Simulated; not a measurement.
# Pu2O2Br2, r2SCAN: a self-consistent calculation at fixed positions

Program: an electronic-structure code (development build), plane waves with its own PAW datasets. The cell matches entry 9009178 of the Crystallography Open Database, at 1.016 times its volume per atom.

## Input

Lengths are in Å, energies in eV and positions fractional. Keys for the starting density, mixing and convergence are left out.

```yaml
crystal:
  lattice:
    - [4.04281895, 0.0, 0.0]
    - [0.0, 4.04281895, 0.0]
    - [0.0, 0.0, 7.61018952]
  atoms:
    - { symbol: Pu, position: [0.0, 0.5, 0.16], spin: 5.0 }
    - { symbol: Pu, position: [0.5, 0.0, 0.84], spin: 5.0 }
    - { symbol: O, position: [0.0, 0.0, 0.0] }
    - { symbol: O, position: [0.5, 0.5, 0.0] }
    - { symbol: Br, position: [0.0, 0.5, 0.64] }
    - { symbol: Br, position: [0.5, 0.0, 0.36] }
kpoints:
  mp_grid: { grid: [5, 5, 3], shift: [0.5, 0.5, 0.5] }
magnetization:
  spin_polarized: true
scf:
  occupations: { method: fermi_dirac }
hamiltonian:
  pseudopotentials: { kind: paw }
  xc: r2scan
basis:
  ecutwfc: 500
```

## Result

- Free energy: -36892.1778 eV per cell, -6148.6963 eV per atom (its zero depends on the PAW datasets)
- Energy extrapolated to zero smearing: -36892.1163 eV per cell
- Valence electrons: 58
- k-points at the start of the run: 38 (the crystal's symmetry wasn't imposed)
- Spin: collinear
- Total spin moment of the cell: about 10.0 μB

Electrons near each atom are the smooth valence density's integral over a sphere (radii in Å: Pu 1.40, O 0.95, Br 1.40). The spheres may overlap, only waves up to 11 Å⁻¹ are summed, and the values aren't ionic charges. The spin moments are the program's own, from other spheres that don't overlap.

| Atom | Electrons | Spin moment, μB |
|---|---|---|
| Pu 1 | 13.20 | 4.43 |
| Pu 2 | 13.20 | 4.42 |
| O 3 | 5.75 | -0.04 |
| O 4 | 5.75 | -0.04 |
| Br 5 | 6.15 | -0.01 |
| Br 6 | 6.15 | -0.01 |

Long-wave Fourier components of the smooth valence density, as the integral over the cell of the density times exp(-iG·r), in electrons:

| h k l | d, Å | Re | Im |
|---|---|---|---|
| 0 0 1 | 7.610 | 18.6 | 0.00 |
| 0 0 2 | 3.805 | 0.60 | -0.01 |
| 0 1 1 | 3.570 | 0.03 | 9.41 |
| 0 1 -1 | 3.570 | -0.03 | -9.42 |
| 1 0 1 | 3.570 | -0.03 | -9.41 |
| 1 0 -1 | 3.570 | 0.03 | 9.42 |
| 1 1 0 | 2.859 | -10.5 | 0.06 |
| 1 -1 0 | 2.859 | -10.5 | 0.00 |
| 0 1 2 | 2.771 | 0.02 | 17.0 |
| 0 1 -2 | 2.771 | -0.02 | -17.0 |
| 1 0 2 | 2.771 | -0.02 | -17.0 |
| 1 0 -2 | 2.771 | 0.02 | 17.0 |
| 1 1 1 | 2.676 | 4.42 | -0.01 |
| 1 1 -1 | 2.676 | 4.44 | 0.05 |

This state isn't known to be the ground state. An open f shell has many self-consistent states, and a run often ends in a higher one.
